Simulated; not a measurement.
# Cl6Cs2Ti, r2SCAN: a self-consistent calculation at fixed positions

Program: an electronic-structure code (development build), plane waves with its own PAW datasets. The cell is a crystal's, with a point defect. It was generated, and needn't be a real material.

## Input

Lengths are in Å, energies in eV and positions fractional. Keys for the starting density, mixing and convergence are left out.

```yaml
crystal:
  lattice:
    - [-0.014467, 5.28324, 5.271631]
    - [4.714119, 0.182853, 5.074311]
    - [4.970179, 5.34198, -0.073207]
  atoms:
    - { symbol: Cl, position: [0.005897, 0.989962, 0.010824] }
    - { symbol: Cs, position: [0.225724, 0.232169, 0.292871] }
    - { symbol: Cs, position: [0.769258, 0.747262, 0.737793] }
    - { symbol: Cl, position: [0.761483, 0.249094, 0.236353] }
    - { symbol: Cl, position: [0.227869, 0.761747, 0.232885] }
    - { symbol: Ti, position: [0.223758, 0.818171, 0.765345] }
    - { symbol: Cl, position: [0.736774, 0.250614, 0.777176] }
    - { symbol: Cl, position: [0.215359, 0.286089, 0.776117] }
    - { symbol: Cl, position: [0.794102, 0.771851, 0.230009] }
kpoints:
  mp_grid: { grid: [3, 3, 3], shift: [0.0, 0.5, 0.5] }
magnetization:
  spin_polarized: false
scf:
  occupations: { method: gaussian, width: 0.0561 }
  lower_state_search: "off"
hamiltonian:
  pseudopotentials: { kind: paw }
  xc: r2scan
basis:
  ecutwfc: 500
```

## Result

- Free energy: -20381.9675 eV per cell, -2264.6631 eV per atom (its zero depends on the PAW datasets)
- Energy extrapolated to zero smearing: -20381.9599 eV per cell
- Valence electrons: 72
- k-points at the start of the run: 14
- Spin: not polarised

Electrons near each atom are the smooth valence density's integral over a sphere (radii in Å: Cl 1.28, Cs 1.40, Ti 1.40). The spheres may overlap, only waves up to 11 Å⁻¹ are summed, and the values aren't ionic charges.

| Atom | Electrons |
|---|---|
| Cl 1 | 6.50 |
| Cs 2 | 6.68 |
| Cs 3 | 6.69 |
| Cl 4 | 6.24 |
| Cl 5 | 6.21 |
| Ti 6 | 10.78 |
| Cl 7 | 6.18 |
| Cl 8 | 6.18 |
| Cl 9 | 6.23 |

Long-wave Fourier components of the smooth valence density, as the integral over the cell of the density times exp(-iG·r), in electrons:

| h k l | d, Å | Re | Im |
|---|---|---|---|
| 0 0 1 | 6.028 | 8.39 | 3.71 |
| 1 0 0 | 5.923 | 12.8 | -3.95 |
| 1 1 1 | 5.899 | 11.4 | 2.82 |
| 0 1 0 | 5.623 | 10.2 | 3.29 |
| 1 0 1 | 5.215 | 8.93 | -0.27 |
| 1 1 0 | 5.202 | 9.21 | -0.55 |
| 0 1 1 | 4.840 | 2.17 | 1.83 |
| 2 1 1 | 3.732 | 8.35 | -1.34 |
| 1 0 -1 | 3.644 | 0.35 | 0.63 |
| 1 1 2 | 3.638 | 0.58 | -0.26 |
| 0 1 -1 | 3.637 | 6.96 | 0.29 |
| 1 -1 0 | 3.464 | 0.43 | -5.22 |
| 1 2 1 | 3.451 | 2.49 | 9.65 |
| 2 1 0 | 3.174 | -1.69 | -3.38 |

This state isn't known to be the ground state.
